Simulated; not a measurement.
# O10Sr2CsTa3, PBE: a self-consistent calculation at fixed positions

Program: an electronic-structure code (development build), plane waves with its own PAW datasets. The cell is a slab in vacuum. It was generated, and needn't be a real material.

## Input

Lengths are in Å, energies in eV and positions fractional. Keys for the starting density, mixing and convergence are left out.

```yaml
crystal:
  lattice:
    - [3.937912, 0.0, 0.0]
    - [-0.145618, -16.204096, 0.0]
    - [0.0, 0.0, 15.861205]
  atoms:
    - { symbol: O, position: [0.502667, 0.747581, 0.016521] }
    - { symbol: O, position: [0.990957, 0.767705, 0.145284] }
    - { symbol: O, position: [0.512188, 0.283306, 0.136015] }
    - { symbol: O, position: [0.025523, 0.260869, 0.016945] }
    - { symbol: Sr, position: [0.491999, 0.880433, 0.110736] }
    - { symbol: Sr, position: [0.482308, 0.153316, 0.04335] }
    - { symbol: O, position: [0.014223, 0.616169, 0.052843] }
    - { symbol: O, position: [0.006698, 0.421122, 0.103604] }
    - { symbol: Cs, position: [0.511347, 0.540057, 0.193611] }
    - { symbol: Ta, position: [0.004089, 0.723246, 0.024622] }
    - { symbol: Ta, position: [0.987605, 0.309211, 0.127417] }
    - { symbol: O, position: [0.013043, 0.923237, 0.232136] }
    - { symbol: O, position: [0.019501, 0.169096, 0.164625] }
    - { symbol: O, position: [0.494748, 0.041372, 0.196267] }
    - { symbol: O, position: [0.989871, 0.013953, 0.076679] }
    - { symbol: Ta, position: [0.97491, 0.045806, 0.194464] }
kpoints:
  mp_grid: { grid: [5, 2, 1], shift: [0.0, 0.0, 0.0] }
magnetization:
  spin_polarized: false
scf:
  occupations: { method: fermi_dirac }
  lower_state_search: "off"
hamiltonian:
  pseudopotentials: { kind: paw }
  xc: pbe
basis:
  ecutwfc: 420
```

## Result

- Free energy: -48242.1192 eV per cell, -3015.1324 eV per atom (its zero depends on the PAW datasets)
- Energy extrapolated to zero smearing: -48242.0983 eV per cell
- Valence electrons: 128
- k-points at the start of the run: 6
- Spin: not polarised

Electrons near each atom are the smooth valence density's integral over a sphere (radii in Å: O 0.95, Sr 1.40, Cs 1.40, Ta 1.40). The spheres may overlap, only waves up to 11 Å⁻¹ are summed, and the values aren't ionic charges.

| Atom | Electrons |
|---|---|
| O 1 | 5.73 |
| O 2 | 5.50 |
| O 3 | 5.75 |
| O 4 | 5.63 |
| Sr 5 | 7.97 |
| Sr 6 | 8.00 |
| O 7 | 5.65 |
| O 8 | 5.65 |
| Cs 9 | 6.67 |
| Ta 10 | 11.76 |
| Ta 11 | 11.77 |
| O 12 | 5.52 |
| O 13 | 5.64 |
| O 14 | 5.78 |
| O 15 | 5.63 |
| Ta 16 | 11.66 |

Long-wave Fourier components of the smooth valence density, as its integral over the cell times exp(-iG·r), in electrons:

| h k l | d, Å | Re | Im |
|---|---|---|---|
| 0 1 0 | 16.204 | 18.8 | -5.44 |
| 0 0 1 | 15.861 | 86.0 | -75.2 |
| 0 1 1 | 11.335 | -2.97 | -18.2 |
| 0 1 -1 | 11.335 | 15.1 | 15.7 |
| 0 2 0 | 8.102 | -13.2 | -5.69 |
| 0 0 2 | 7.931 | 10.6 | -78.4 |
| 0 2 1 | 7.215 | -22.2 | -12.3 |
| 0 2 -1 | 7.215 | -23.1 | 1.90 |
| 0 1 2 | 7.123 | -23.9 | -0.84 |
| 0 1 -2 | 7.123 | -1.08 | 18.8 |
| 0 2 2 | 5.667 | -28.9 | 0.39 |
| 0 2 -2 | 5.667 | -34.4 | -11.3 |
| 0 3 0 | 5.401 | 14.0 | -5.05 |
| 0 0 3 | 5.287 | -20.8 | -31.4 |

This state isn't known to be the ground state.
